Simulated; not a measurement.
# Cs2Se6YTbZn2, PBEsol: a self-consistent calculation at fixed positions

Program: an electronic-structure code (development build), plane waves with its own PAW datasets. The cell is a crystal's, with a point defect. It was generated, and needn't be a real material.

## Input

Lengths are in Å, energies in eV and positions fractional. Keys for the starting density, mixing and convergence are left out.

```yaml
crystal:
  lattice:
    - [4.169713, 0.038223, -0.005587]
    - [2.012188, -7.884601, -0.067923]
    - [0.014755, -0.09047, -10.954048]
  atoms:
    - { symbol: Cs, position: [0.795326, 0.560701, 0.72591] }
    - { symbol: Cs, position: [0.289686, 0.48402, 0.240878] }
    - { symbol: Se, position: [0.06521, 0.86631, 0.748227] }
    - { symbol: Se, position: [0.992197, 0.091999, 0.259501] }
    - { symbol: "Y", position: [0.006283, 0.967608, 0.990611] }
    - { symbol: Tb, position: [0.970435, 0.977814, 0.493173] }
    - { symbol: Se, position: [0.297982, 0.222425, 0.917115] }
    - { symbol: Se, position: [0.587414, 0.734877, 0.446197] }
    - { symbol: Se, position: [0.560408, 0.782541, 0.047798] }
    - { symbol: Se, position: [0.366376, 0.25222, 0.542872] }
    - { symbol: Zn, position: [0.487282, 0.096129, 0.735434] }
    - { symbol: Zn, position: [0.550426, 0.92547, 0.240175] }
kpoints:
  mp_grid: { grid: [5, 3, 2], shift: [0.5, 0.0, 0.5] }
magnetization:
  spin_polarized: false
scf:
  occupations: { method: fermi_dirac }
  lower_state_search: "off"
hamiltonian:
  pseudopotentials: { kind: paw }
  xc: pbesol
total_charge: 2
basis:
  ecutwfc: 420
```

## Result

- Free energy: -63933.3662 eV per cell, -5327.7805 eV per atom (its zero depends on the PAW datasets)
- Energy extrapolated to zero smearing: -63932.8945 eV per cell
- Valence electrons: 166
- k-points at the start of the run: 15
- Spin: not polarised

Electrons near each atom are the smooth valence density's integral over a sphere (radii in Å: Cs 1.40, Se 1.40, Y 1.40, Tb 1.40, Zn 1.40). The spheres may overlap, only waves up to 11 Å⁻¹ are summed, and the values aren't ionic charges.

| Atom | Electrons |
|---|---|
| Cs 1 | 6.68 |
| Cs 2 | 6.65 |
| Se 3 | 14.97 |
| Se 4 | 15.02 |
| Y 5 | 8.90 |
| Tb 6 | 16.74 |
| Se 7 | 14.94 |
| Se 8 | 14.88 |
| Se 9 | 15.14 |
| Se 10 | 14.83 |
| Zn 11 | 11.23 |
| Zn 12 | 11.26 |

Long-wave Fourier components of the smooth valence density, as its integral over the cell times exp(-iG·r), in electrons:

| h k l | d, Å | Re | Im |
|---|---|---|---|
| 0 0 1 | 10.953 | -11.4 | 1.89 |
| 0 1 0 | 7.902 | 57.9 | 7.89 |
| 0 1 1 | 6.459 | 7.52 | -0.28 |
| 0 1 -1 | 6.359 | -10.8 | 3.95 |
| 0 0 2 | 5.476 | 4.98 | 3.76 |
| 0 1 2 | 4.536 | 1.62 | 6.20 |
| 0 1 -2 | 4.467 | -7.35 | 1.17 |
| 1 0 0 | 4.050 | -8.57 | -10.3 |
| 1 1 0 | 4.013 | -12.1 | -3.15 |
| 0 2 0 | 3.951 | -8.44 | 2.78 |
| 1 0 -1 | 3.800 | -16.5 | -10.1 |
| 1 0 1 | 3.797 | 8.91 | -2.90 |
| 1 1 1 | 3.777 | -29.2 | -15.3 |
| 1 1 -1 | 3.760 | 9.61 | -2.35 |

This state isn't known to be the ground state.
